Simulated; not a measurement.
# Mg2IrSr, PBE: a self-consistent calculation at fixed positions

Program: an electronic-structure code (development build), plane waves with its own PAW datasets. The cell is a known structure type with other elements put in, then strained and with its atoms displaced. It was generated, and needn't be a real material.

## Input

Lengths are in Å, energies in eV and positions fractional. Keys for the starting density, mixing and convergence are left out.

```yaml
crystal:
  lattice:
    - [0.023005, 3.523524, 3.465417]
    - [3.495949, 0.007975, 3.480447]
    - [3.497094, 3.539698, 0.006831]
  atoms:
    - { symbol: Mg, position: [0.207895, 0.304199, 0.231826] }
    - { symbol: Mg, position: [0.791373, 0.721338, 0.759446] }
    - { symbol: Ir, position: [0.971161, 0.957069, 0.086722] }
    - { symbol: Sr, position: [0.475446, 0.514394, 0.475579] }
kpoints:
  mp_grid: { grid: [5, 5, 5], shift: [0.5, 0.0, 0.0] }
magnetization:
  spin_polarized: false
scf:
  occupations: { method: fermi_dirac }
  lower_state_search: "off"
hamiltonian:
  pseudopotentials: { kind: paw }
  xc: pbe
basis:
  ecutwfc: 420
```

## Result

- Free energy: -19326.7350 eV per cell, -4831.6837 eV per atom (its zero depends on the PAW datasets)
- Energy extrapolated to zero smearing: -19326.6925 eV per cell
- Valence electrons: 47
- k-points at the start of the run: 63
- Spin: not polarised

Electrons near each atom are the smooth valence density's integral over a sphere (radii in Å: Mg 1.40, Ir 1.40, Sr 1.40). The spheres may overlap, only waves up to 11 Å⁻¹ are summed, and the values aren't ionic charges.

| Atom | Electrons |
|---|---|
| Mg 1 | 9.07 |
| Mg 2 | 9.05 |
| Ir 3 | 15.79 |
| Sr 4 | 8.23 |

Long-wave Fourier components of the smooth valence density, as its integral over the cell times exp(-iG·r), in electrons:

| h k l | d, Å | Re | Im |
|---|---|---|---|
| 1 1 1 | 4.049 | 5.11 | -2.47 |
| 0 0 1 | 4.038 | 6.04 | -7.54 |
| 0 1 0 | 4.037 | 1.87 | 4.32 |
| 1 0 0 | 4.013 | 10.5 | 1.34 |
| 1 0 1 | 3.528 | 1.73 | -2.92 |
| 0 1 1 | 3.485 | 1.52 | -1.99 |
| 1 1 0 | 3.470 | 0.55 | 6.52 |
| 1 1 2 | 2.488 | 22.4 | -3.73 |
| 0 1 -1 | 2.477 | 20.8 | 3.57 |
| 1 -1 0 | 2.471 | 22.4 | 1.05 |
| 2 1 1 | 2.471 | 23.2 | 1.36 |
| 1 2 1 | 2.466 | 23.8 | 0.18 |
| 1 0 -1 | 2.451 | 21.9 | 4.87 |
| 1 0 2 | 2.126 | -3.63 | -6.38 |

This state isn't known to be the ground state.
